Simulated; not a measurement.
# Se4I4As4, PBE: a self-consistent calculation at fixed positions

Program: an electronic-structure code (development build), plane waves with its own PAW datasets. The cell is a slab in vacuum. It was generated, and needn't be a real material.

## Input

Lengths are in Å, energies in eV and positions fractional. Keys for the starting density, mixing and convergence are left out.

```yaml
crystal:
  lattice:
    - [4.188237, 0.0, 0.0]
    - [-0.314472, -20.802094, 0.0]
    - [0.0, 0.0, 20.88618002]
  atoms:
    - { symbol: Se, position: [0.036269, 0.832804, 0.40696767] }
    - { symbol: Se, position: [0.525776, 0.911741, 0.52214857] }
    - { symbol: Se, position: [0.953615, 0.223408, 0.42280047] }
    - { symbol: Se, position: [0.447011, 0.516811, 0.5094008] }
    - { symbol: I, position: [0.474624, 0.338419, 0.53719067] }
    - { symbol: I, position: [0.979035, 0.777327, 0.59303233] }
    - { symbol: I, position: [0.506813, 0.090399, 0.4917124] }
    - { symbol: I, position: [0.004204, 0.652403, 0.43913748] }
    - { symbol: As, position: [0.133481, 0.939248, 0.44186728] }
    - { symbol: As, position: [0.627402, 0.803111, 0.48946063] }
    - { symbol: As, position: [0.854341, 0.490614, 0.5849068] }
    - { symbol: As, position: [0.342956, 0.625453, 0.54522944] }
kpoints:
  mp_grid: { grid: [4, 1, 1], shift: [0.5, 0.5, 0.0] }
magnetization:
  spin_polarized: false
scf:
  occupations: { method: fermi_dirac }
  lower_state_search: "off"
hamiltonian:
  pseudopotentials: { kind: paw }
  xc: pbe
efield:
  axis: 3
  dipole_correction: true
  amplitude: 0.114
basis:
  ecutwfc: 420
```

## Result

- Free energy: -71347.9669 eV per cell, -5945.6639 eV per atom (its zero depends on the PAW datasets)
- Energy extrapolated to zero smearing: -71347.7463 eV per cell
- Valence electrons: 192
- k-points at the start of the run: 2
- Spin: not polarised

Electrons near each atom are the smooth valence density's integral over a sphere (radii in Å: Se 1.40, I 1.40, As 1.40). The spheres may overlap, only waves up to 11 Å⁻¹ are summed, and the values aren't ionic charges.

| Atom | Electrons |
|---|---|
| Se 1 | 15.01 |
| Se 2 | 14.95 |
| Se 3 | 14.43 |
| Se 4 | 14.91 |
| I 5 | 14.91 |
| I 6 | 15.04 |
| I 7 | 14.91 |
| I 8 | 15.03 |
| As 9 | 13.83 |
| As 10 | 13.85 |
| As 11 | 13.62 |
| As 12 | 13.70 |

Long-wave Fourier components of the smooth valence density, as the integral over the cell of the density times exp(-iG·r), in electrons:

| h k l | d, Å | Re | Im |
|---|---|---|---|
| 0 0 1 | 20.886 | -177 | -1.63 |
| 0 1 0 | 20.802 | 0.15 | 44.1 |
| 0 1 1 | 14.739 | -2.11 | -56.8 |
| 0 1 -1 | 14.739 | 1.28 | -21.4 |
| 0 0 2 | 10.443 | 137 | 2.77 |
| 0 2 0 | 10.401 | -8.32 | 14.9 |
| 0 1 2 | 9.333 | 3.42 | 57.0 |
| 0 1 -2 | 9.333 | -0.96 | -4.61 |
| 0 2 1 | 9.310 | 2.67 | -3.87 |
| 0 2 -1 | 9.310 | 7.04 | -21.3 |
| 0 2 2 | 7.370 | 8.49 | -8.52 |
| 0 2 -2 | 7.370 | -0.44 | 21.8 |
| 0 0 3 | 6.962 | -85.2 | -2.87 |
| 0 3 0 | 6.934 | -26.3 | 18.4 |

This state isn't known to be the ground state.
